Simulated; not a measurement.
# RbZn4As3, a composed functional: a self-consistent calculation at fixed positions

Program: an electronic-structure code (development build), plane waves with its own PAW datasets. The cell is a known structure type with other elements put in, then strained and with its atoms displaced. It was generated, and needn't be a real material.

## Input

Lengths are in Å, energies in eV and positions fractional. Keys for the starting density, mixing and convergence are left out.

```yaml
crystal:
  lattice:
    - [4.195138, -0.006731, -0.025336]
    - [-0.006731, 4.172425, 0.039467]
    - [-0.062844, 0.097897, 10.306527]
  atoms:
    - { symbol: Rb, position: [0.010485, 0.007005, 0.499189] }
    - { symbol: Zn, position: [0.972068, 0.506533, 0.178694] }
    - { symbol: Zn, position: [0.456683, 0.047489, 0.164428] }
    - { symbol: Zn, position: [0.024729, 0.478355, 0.833024] }
    - { symbol: Zn, position: [0.487087, 0.045712, 0.819264] }
    - { symbol: As, position: [0.536427, 0.463902, 0.293487] }
    - { symbol: As, position: [0.542562, 0.486308, 0.695384] }
    - { symbol: As, position: [0.026462, 0.979998, 0.02049] }
kpoints:
  mp_grid: { grid: [4, 4, 2], shift: [0.5, 0.5, 0.5] }
magnetization:
  spin_polarized: false
scf:
  occupations: { method: fermi_dirac }
  lower_state_search: "off"
hamiltonian:
  pseudopotentials: { kind: paw }
  xc: { exchange: r2scan, correlation: pbe }
basis:
  ecutwfc: 500
```

## Result

- Free energy: -31172.1654 eV per cell, -3896.5207 eV per atom (its zero depends on the PAW datasets)
- Energy extrapolated to zero smearing: -31172.1651 eV per cell
- Valence electrons: 102
- k-points at the start of the run: 16
- Spin: not polarised

Electrons near each atom are the smooth valence density's integral over a sphere (radii in Å: Rb 1.40, Zn 1.40, As 1.40). The spheres may overlap, only waves up to 11 Å⁻¹ are summed, and the values aren't ionic charges.

| Atom | Electrons |
|---|---|
| Rb 1 | 7.48 |
| Zn 2 | 11.43 |
| Zn 3 | 11.47 |
| Zn 4 | 11.15 |
| Zn 5 | 11.27 |
| As 6 | 14.42 |
| As 7 | 14.28 |
| As 8 | 14.17 |

Long-wave Fourier components of the smooth valence density, as its integral over the cell times exp(-iG·r), in electrons:

| h k l | d, Å | Re | Im |
|---|---|---|---|
| 0 0 1 | 10.305 | 18.8 | -2.09 |
| 0 0 2 | 5.152 | -25.3 | -5.01 |
| 1 0 0 | 4.195 | -5.80 | 0.37 |
| 0 1 0 | 4.172 | -6.95 | -9.08 |
| 1 0 -1 | 3.902 | 12.3 | -2.87 |
| 0 1 1 | 3.893 | 12.9 | -0.91 |
| 1 0 1 | 3.869 | 13.6 | -7.10 |
| 0 1 -1 | 3.842 | 12.6 | 0.37 |
| 0 0 3 | 3.435 | -12.6 | -3.18 |
| 0 1 2 | 3.273 | 34.4 | 4.14 |
| 1 0 -2 | 3.272 | 30.6 | -4.96 |
| 1 0 2 | 3.234 | 32.2 | -4.95 |
| 0 1 -2 | 3.213 | 30.1 | 9.97 |
| 1 -1 0 | 2.963 | 1.13 | -17.9 |

This state isn't known to be the ground state.
